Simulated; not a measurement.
# Tl2Pd4P10, r2SCAN: a self-consistent calculation at fixed positions

Program: an electronic-structure code (development build), plane waves with its own PAW datasets. The cell is a known structure type with other elements put in, at an estimated volume. It was generated, and needn't be a real material.

## Input

Lengths are in Å, energies in eV and positions fractional. Keys for the starting density, mixing and convergence are left out.

```yaml
crystal:
  lattice:
    - [-3.34895398, 4.06292787, 5.54520114]
    - [6.69790697, 0.0, 0.0]
    - [3.34895398, 4.06292787, -5.54520114]
  atoms:
    - { symbol: Tl, position: [0.638, 0.388, 0.862] }
    - { symbol: Tl, position: [0.362, 0.612, 0.138] }
    - { symbol: Pd, position: [0.0, 0.0, 0.0] }
    - { symbol: Pd, position: [0.5, 0.0, 0.5] }
    - { symbol: Pd, position: [0.0, 0.0, 0.5] }
    - { symbol: Pd, position: [0.0, 0.5, 0.5] }
    - { symbol: P, position: [0.333, 0.083, 0.167] }
    - { symbol: P, position: [0.667, 0.917, 0.833] }
    - { symbol: P, position: [0.046, 0.369, 0.808] }
    - { symbol: P, position: [0.692, 0.869, 0.454] }
    - { symbol: P, position: [0.954, 0.131, 0.192] }
    - { symbol: P, position: [0.308, 0.631, 0.546] }
    - { symbol: P, position: [0.954, 0.631, 0.192] }
    - { symbol: P, position: [0.308, 0.131, 0.546] }
    - { symbol: P, position: [0.046, 0.869, 0.808] }
    - { symbol: P, position: [0.692, 0.369, 0.454] }
kpoints:
  mp_grid: { grid: [3, 3, 3], shift: [0.0, 0.0, 0.0] }
magnetization:
  spin_polarized: false
scf:
  occupations: { method: fermi_dirac, width: 0.0512 }
  lower_state_search: "off"
hamiltonian:
  pseudopotentials: { kind: paw }
  xc: r2scan
basis:
  ecutwfc: 500
```

## Result

- Free energy: -58437.1237 eV per cell, -3652.3202 eV per atom (its zero depends on the PAW datasets)
- Energy extrapolated to zero smearing: -58437.0853 eV per cell
- Valence electrons: 148
- k-points at the start of the run: 8
- Spin: not polarised

Electrons near each atom are the smooth valence density's integral over a sphere (radii in Å: Tl 1.40, Pd 1.40, P 1.39). The spheres may overlap, only waves up to 11 Å⁻¹ are summed, and the values aren't ionic charges.

| Atom | Electrons |
|---|---|
| Tl 1 | 11.17 |
| Tl 2 | 11.17 |
| Pd 3 | 18.45 |
| Pd 4 | 18.45 |
| Pd 5 | 18.66 |
| Pd 6 | 18.66 |
| P 7 | 4.62 |
| P 8 | 4.62 |
| P 9 | 5.01 |
| P 10 | 5.01 |
| P 11 | 5.01 |
| P 12 | 5.01 |
| P 13 | 5.01 |
| P 14 | 5.01 |
| P 15 | 5.01 |
| P 16 | 5.01 |

Long-wave Fourier components of the smooth valence density, as its integral over the cell times exp(-iG·r), in electrons:

| h k l | d, Å | Re | Im |
|---|---|---|---|
| 0 0 1 | 6.555 | -23.7 | 0.00 |
| 1 0 0 | 6.555 | 23.7 | 0.00 |
| 0 1 0 | 5.733 | 21.6 | 0.00 |
| 1 -1 -1 | 5.733 | 21.6 | 0.00 |
| 1 0 -1 | 5.545 | 9.23 | 0.00 |
| 1 0 1 | 4.063 | -9.84 | 0.00 |
| 1 -1 -2 | 3.781 | -12.3 | 0.00 |
| 2 -1 -1 | 3.781 | 12.3 | 0.00 |
| 0 1 -1 | 3.781 | -12.3 | 0.00 |
| 1 1 0 | 3.781 | 12.3 | 0.00 |
| 1 0 -2 | 3.365 | 36.7 | 0.00 |
| 2 0 -1 | 3.365 | -36.7 | 0.00 |
| 1 -2 -1 | 3.349 | 2.82 | 0.00 |
| 1 -1 1 | 3.315 | 32.7 | 0.00 |

This state isn't known to be the ground state.
